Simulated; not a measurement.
# Tl2CO5, r2SCAN: a self-consistent calculation at fixed positions

Program: an electronic-structure code (development build), plane waves with its own PAW datasets. The cell is a known structure type with other elements put in, at an estimated volume. It was generated, and needn't be a real material.

## Input

Lengths are in Å, energies in eV and positions fractional. Keys for the starting density, mixing and convergence are left out.

```yaml
crystal:
  lattice:
    - [0.0, 3.797092, 0.0]
    - [3.800041, 0.0, 0.0]
    - [1.900021, 1.898546, -6.722583]
  atoms:
    - { symbol: Tl, position: [0.0, 0.0, 0.0] }
    - { symbol: Tl, position: [0.68433, 0.68433, 0.63134] }
    - { symbol: C, position: [0.338, 0.338, 0.324] }
    - { symbol: O, position: [0.604, 0.104, 0.792] }
    - { symbol: O, position: [0.102, 0.602, 0.796] }
    - { symbol: O, position: [0.591, 0.305, 0.39] }
    - { symbol: O, position: [0.019, 0.305, 0.39] }
    - { symbol: O, position: [0.443, 0.443, 0.114] }
kpoints:
  mp_grid: { grid: [5, 5, 3], shift: [0.5, 0.0, 0.5] }
magnetization:
  spin_polarized: false
scf:
  occupations: { method: fermi_dirac }
  lower_state_search: "off"
hamiltonian:
  pseudopotentials: { kind: paw }
  xc: r2scan
basis:
  ecutwfc: 500
```

## Result

- Free energy: -25999.8893 eV per cell, -3249.9862 eV per atom (its zero depends on the PAW datasets)
- Energy extrapolated to zero smearing: -25999.8399 eV per cell
- Valence electrons: 60
- k-points at the start of the run: 38
- Spin: not polarised

Electrons near each atom are the smooth valence density's integral over a sphere (radii in Å: Tl 1.40, C 1.06, O 0.95). The spheres may overlap, only waves up to 11 Å⁻¹ are summed, and the values aren't ionic charges.

| Atom | Electrons |
|---|---|
| Tl 1 | 11.08 |
| Tl 2 | 11.29 |
| C 3 | 6.60 |
| O 4 | 5.64 |
| O 5 | 5.63 |
| O 6 | 6.20 |
| O 7 | 6.20 |
| O 8 | 5.75 |

Long-wave Fourier components of the smooth valence density, as its integral over the cell times exp(-iG·r), in electrons:

| h k l | d, Å | Re | Im |
|---|---|---|---|
| 0 0 1 | 6.723 | 0.84 | 5.30 |
| 0 1 0 | 3.657 | -4.39 | -5.70 |
| 0 1 1 | 3.657 | -4.39 | 5.70 |
| 1 0 0 | 3.654 | -0.23 | 5.79 |
| 1 0 1 | 3.654 | -0.23 | -5.79 |
| 0 0 2 | 3.361 | 0.07 | 3.60 |
| 0 1 2 | 2.898 | 20.1 | 1.67 |
| 0 1 -1 | 2.898 | 20.1 | -1.67 |
| 1 0 2 | 2.897 | 11.3 | 7.22 |
| 1 0 -1 | 2.897 | 11.3 | -7.22 |
| 1 1 1 | 2.686 | 8.00 | 0.00 |
| 1 -1 0 | 2.686 | 7.99 | 0.00 |
| 1 1 0 | 2.494 | 3.10 | 6.36 |
| 1 1 2 | 2.494 | 3.10 | -6.36 |

This state isn't known to be the ground state.
